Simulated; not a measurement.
# P2Li2Be2, r2SCAN: a self-consistent calculation at fixed positions

Program: an electronic-structure code (development build), plane waves with its own PAW datasets. The cell is a slab in vacuum. It was generated, and needn't be a real material.

## Input

Lengths are in Å, energies in eV and positions fractional. Keys for the starting density, mixing and convergence are left out.

```yaml
crystal:
  lattice:
    - [7.255419, 0.0, 0.0]
    - [8.8e-05, -3.739874, 0.0]
    - [0.0, 0.0, 19.41566134]
  atoms:
    - { symbol: P, position: [0.712103, 0.540973, 0.43779091] }
    - { symbol: P, position: [0.232917, 0.045195, 0.45482204] }
    - { symbol: Li, position: [0.173885, 0.455437, 0.53484542] }
    - { symbol: Li, position: [0.514243, 0.053158, 0.50921819] }
    - { symbol: Be, position: [0.918737, 0.014058, 0.46704515] }
    - { symbol: Be, position: [0.775974, 0.51468, 0.56220909] }
kpoints:
  mp_grid: { grid: [3, 5, 1], shift: [0.5, 0.0, 0.0] }
magnetization:
  spin_polarized: false
scf:
  occupations: { method: fermi_dirac }
  lower_state_search: "off"
hamiltonian:
  pseudopotentials: { kind: paw }
  xc: r2scan
efield:
  axis: 3
  dipole_correction: true
basis:
  ecutwfc: 500
```

## Result

- Free energy: -2111.1673 eV per cell, -351.8612 eV per atom (its zero depends on the PAW datasets)
- Energy extrapolated to zero smearing: -2111.1029 eV per cell
- Valence electrons: 20
- k-points at the start of the run: 8
- Spin: not polarised

Electrons near each atom are the smooth valence density's integral over a sphere (radii in Å: P 1.39, Li 1.40, Be 1.31). The spheres may overlap, only waves up to 11 Å⁻¹ are summed, and the values aren't ionic charges.

| Atom | Electrons |
|---|---|
| P 1 | 4.16 |
| P 2 | 4.23 |
| Li 3 | 2.70 |
| Li 4 | 2.73 |
| Be 5 | 1.52 |
| Be 6 | 1.21 |

Long-wave Fourier components of the smooth valence density, as its integral over the cell times exp(-iG·r), in electrons:

| h k l | d, Å | Re | Im |
|---|---|---|---|
| 0 0 1 | 19.416 | -18.7 | -2.17 |
| 0 0 2 | 9.708 | 15.1 | 3.78 |
| 1 0 0 | 7.255 | -0.30 | 0.08 |
| 1 0 1 | 6.796 | 0.69 | 0.39 |
| 0 0 3 | 6.472 | -10.6 | -4.45 |
| 1 0 2 | 5.812 | -1.13 | -1.17 |
| 1 0 -2 | 5.812 | 0.22 | -0.53 |
| 0 0 4 | 4.854 | 6.28 | 4.06 |
| 1 0 3 | 4.830 | 1.56 | 1.86 |
| 1 0 -3 | 4.830 | -0.33 | 1.22 |
| 1 0 4 | 4.034 | -1.91 | -2.16 |
| 1 0 -4 | 4.034 | 0.29 | -1.70 |
| 0 0 5 | 3.883 | -2.98 | -2.84 |
| 0 1 0 | 3.740 | 0.14 | -1.33 |

This state isn't known to be the ground state.
